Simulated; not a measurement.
# Y2Ir4, PBE: a self-consistent calculation at fixed positions

Program: an electronic-structure code (development build), plane waves with its own PAW datasets. The cell is a known structure type with other elements put in, at an estimated volume. It was generated, and needn't be a real material.

## Input

Lengths are in Å, energies in eV and positions fractional. Keys for the starting density, mixing and convergence are left out.

```yaml
crystal:
  lattice:
    - [0.0, 3.856631, 3.856631]
    - [3.856631, 0.0, 3.856631]
    - [3.856631, 3.856631, 0.0]
  atoms:
    - { symbol: "Y", position: [0.0, 0.0, 0.0] }
    - { symbol: "Y", position: [0.25, 0.25, 0.25] }
    - { symbol: Ir, position: [0.625, 0.625, 0.625] }
    - { symbol: Ir, position: [0.125, 0.625, 0.625] }
    - { symbol: Ir, position: [0.625, 0.625, 0.125] }
    - { symbol: Ir, position: [0.625, 0.125, 0.625] }
kpoints:
  mp_grid: { grid: [4, 4, 4], shift: [0.0, 0.0, 0.0] }
magnetization:
  spin_polarized: false
scf:
  occupations: { method: fermi_dirac }
  lower_state_search: "off"
hamiltonian:
  pseudopotentials: { kind: paw }
  xc: pbe
basis:
  ecutwfc: 420
```

## Result

- Free energy: -55443.2719 eV per cell, -9240.5453 eV per atom (its zero depends on the PAW datasets)
- Energy extrapolated to zero smearing: -55443.1980 eV per cell
- Valence electrons: 90
- k-points at the start of the run: 8
- Spin: not polarised

Electrons near each atom are the smooth valence density's integral over a sphere (radii in Å: Y 1.40, Ir 1.40). The spheres may overlap, only waves up to 11 Å⁻¹ are summed, and the values aren't ionic charges.

| Atom | Electrons |
|---|---|
| Y 1 | 8.89 |
| Y 2 | 8.89 |
| Ir 3 | 15.97 |
| Ir 4 | 15.97 |
| Ir 5 | 15.97 |
| Ir 6 | 15.97 |

Long-wave Fourier components of the smooth valence density, as its integral over the cell times exp(-iG·r), in electrons:

| h k l | d, Å | Re | Im |
|---|---|---|---|
| 0 0 1 | 4.453 | -11.2 | 11.2 |
| 0 1 0 | 4.453 | -11.2 | 11.2 |
| 1 0 0 | 4.453 | -11.2 | 11.2 |
| 1 1 1 | 4.453 | -11.2 | -11.2 |
| 0 1 -1 | 2.727 | 9.13 | 0.00 |
| 1 0 -1 | 2.727 | 9.13 | 0.00 |
| 1 1 2 | 2.727 | 9.13 | 0.00 |
| 1 2 1 | 2.727 | 9.13 | 0.00 |
| 1 -1 0 | 2.727 | 9.13 | 0.00 |
| 2 1 1 | 2.727 | 9.13 | 0.00 |
| 0 1 2 | 2.326 | 14.0 | 14.0 |
| 0 2 1 | 2.326 | 14.0 | 14.0 |
| 1 0 2 | 2.326 | 14.0 | 14.0 |
| 1 1 -1 | 2.326 | 14.0 | -14.0 |

This state isn't known to be the ground state.
